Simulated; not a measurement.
# HgLu, ωPBEh: a self-consistent calculation at fixed positions

Program: an electronic-structure code (development build), plane waves with its own PAW datasets. The cell matches entry 1523433 of the Crystallography Open Database, at 1.008 times its volume per atom.

## Input

Lengths are in Å, energies in eV and positions fractional. Keys for the starting density, mixing and convergence are left out.

```yaml
crystal:
  lattice:
    - [3.616204, 0.0, 0.0]
    - [0.0, 3.616204, 0.0]
    - [0.0, 0.0, 3.616204]
  atoms:
    - { symbol: Hg, position: [0.0, 0.0, 0.0] }
    - { symbol: Lu, position: [0.5, 0.5, 0.5] }
kpoints:
  mp_grid: { grid: [3, 3, 3], shift: [0, 0, 0] }
magnetization:
  spin_polarized: false
scf:
  occupations: { method: fermi_dirac }
hamiltonian:
  pseudopotentials: { kind: paw }
  xc: wpbeh
basis:
  ecutwfc: 420
```

## Result

The hybrid ran on the mesh above. Its free energy and density were then corrected to a 5×5×5 mesh, by adding the change that a PBE run showed between the two meshes.

- Free energy: -28528.9979 eV per cell, -14264.4989 eV per atom (its zero depends on the PAW datasets)
- Valence electrons: 45
- k-points at the start of the run: 4
- Spin: not polarised

Electrons near each atom are the smooth valence density's integral over a sphere (radii in Å: Hg 1.40, Lu 1.40). The spheres may overlap, only waves up to 11 Å⁻¹ are summed, and the values aren't ionic charges.

| Atom | Electrons |
|---|---|
| Hg 1 | 18.77 |
| Lu 2 | 22.78 |

Long-wave Fourier components of the smooth valence density, as its integral over the cell times exp(-iG·r), in electrons:

| h k l | d, Å | Re | Im |
|---|---|---|---|
| 0 0 1 | 3.616 | -4.51 | 0.00 |
| 0 1 0 | 3.616 | -4.51 | 0.00 |
| 1 0 0 | 3.616 | -4.51 | 0.00 |
| 0 1 1 | 2.557 | 26.1 | 0.00 |
| 0 1 -1 | 2.557 | 26.1 | 0.00 |
| 1 0 1 | 2.557 | 26.1 | 0.00 |
| 1 0 -1 | 2.557 | 26.1 | 0.00 |
| 1 1 0 | 2.557 | 26.1 | 0.00 |
| 1 -1 0 | 2.557 | 26.1 | 0.00 |
| 1 1 1 | 2.088 | -4.97 | 0.00 |
| 1 1 -1 | 2.088 | -4.97 | 0.00 |
| 1 -1 1 | 2.088 | -4.97 | 0.00 |
| 1 -1 -1 | 2.088 | -4.97 | 0.00 |
| 0 0 2 | 1.808 | 17.7 | 0.00 |

This state isn't known to be the ground state.
